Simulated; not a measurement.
# Li2Be2B2O6, PBE: a self-consistent calculation at fixed positions

Program: an electronic-structure code (development build), plane waves with its own PAW datasets. The cell matches entry 4337785 of the Crystallography Open Database, at 0.997 times its volume per atom.

## Input

Lengths are in Å, energies in eV and positions fractional. Keys for the starting density, mixing and convergence are left out.

```yaml
crystal:
  lattice:
    - [4.620589, 0.0, 0.0]
    - [2.267734, 4.094465, 0.0]
    - [1.818241, 1.489995, 5.397399]
  atoms:
    - { symbol: Li, position: [0.7419, 0.1288, 0.1632] }
    - { symbol: Li, position: [0.2581, 0.8712, 0.8368] }
    - { symbol: Be, position: [0.3572, 0.7275, 0.3424] }
    - { symbol: Be, position: [0.6428, 0.2725, 0.6576] }
    - { symbol: B, position: [0.0705, 0.403, 0.2692] }
    - { symbol: B, position: [0.9295, 0.597, 0.7308] }
    - { symbol: O, position: [0.1246, 0.688, 0.20826] }
    - { symbol: O, position: [0.8754, 0.312, 0.79174] }
    - { symbol: O, position: [0.3294, 0.0983, 0.2598] }
    - { symbol: O, position: [0.6706, 0.9017, 0.7402] }
    - { symbol: O, position: [0.2565, 0.5768, 0.66029] }
    - { symbol: O, position: [0.7435, 0.4232, 0.33971] }
kpoints:
  mp_grid: { grid: [5, 5, 4], shift: [0.5, 0.5, 0.0] }
magnetization:
  spin_polarized: false
scf:
  occupations: { method: fermi_dirac }
  lower_state_search: "off"
hamiltonian:
  pseudopotentials: { kind: paw }
  xc: pbe
basis:
  ecutwfc: 420
```

## Result

- Free energy: -4326.5475 eV per cell, -360.5456 eV per atom (its zero depends on the PAW datasets)
- Energy extrapolated to zero smearing: -4326.5475 eV per cell
- Valence electrons: 52
- k-points at the start of the run: 51
- Spin: not polarised

Electrons near each atom are the smooth valence density's integral over a sphere (radii in Å: Li 1.40, Be 1.31, B 1.15, O 0.95). The spheres may overlap, only waves up to 11 Å⁻¹ are summed, and the values aren't ionic charges.

| Atom | Electrons |
|---|---|
| Li 1 | 3.67 |
| Li 2 | 3.67 |
| Be 3 | 4.40 |
| Be 4 | 4.40 |
| B 5 | 5.35 |
| B 6 | 5.35 |
| O 7 | 5.96 |
| O 8 | 5.96 |
| O 9 | 5.98 |
| O 10 | 5.98 |
| O 11 | 5.97 |
| O 12 | 5.97 |

Long-wave Fourier components of the smooth valence density, as its integral over the cell times exp(-iG·r), in electrons:

| h k l | d, Å | Re | Im |
|---|---|---|---|
| 0 0 1 | 5.397 | -3.12 | 0.00 |
| 1 0 0 | 3.991 | 3.59 | 0.00 |
| 0 1 0 | 3.947 | -4.50 | 0.00 |
| 1 1 1 | 3.824 | -1.39 | 0.00 |
| 0 1 1 | 3.688 | 1.36 | 0.00 |
| 1 1 0 | 3.681 | 1.03 | 0.00 |
| 1 0 1 | 3.484 | -3.37 | 0.00 |
| 1 0 -1 | 2.990 | 7.04 | 0.00 |
| 0 1 -1 | 2.845 | 7.88 | 0.00 |
| 1 1 2 | 2.756 | 17.5 | 0.00 |
| 0 0 2 | 2.699 | -23.3 | 0.00 |
| 1 1 -1 | 2.600 | 0.88 | 0.00 |
| 0 1 2 | 2.569 | 4.71 | 0.00 |
| 1 0 2 | 2.421 | -7.50 | 0.00 |

This state isn't known to be the ground state.
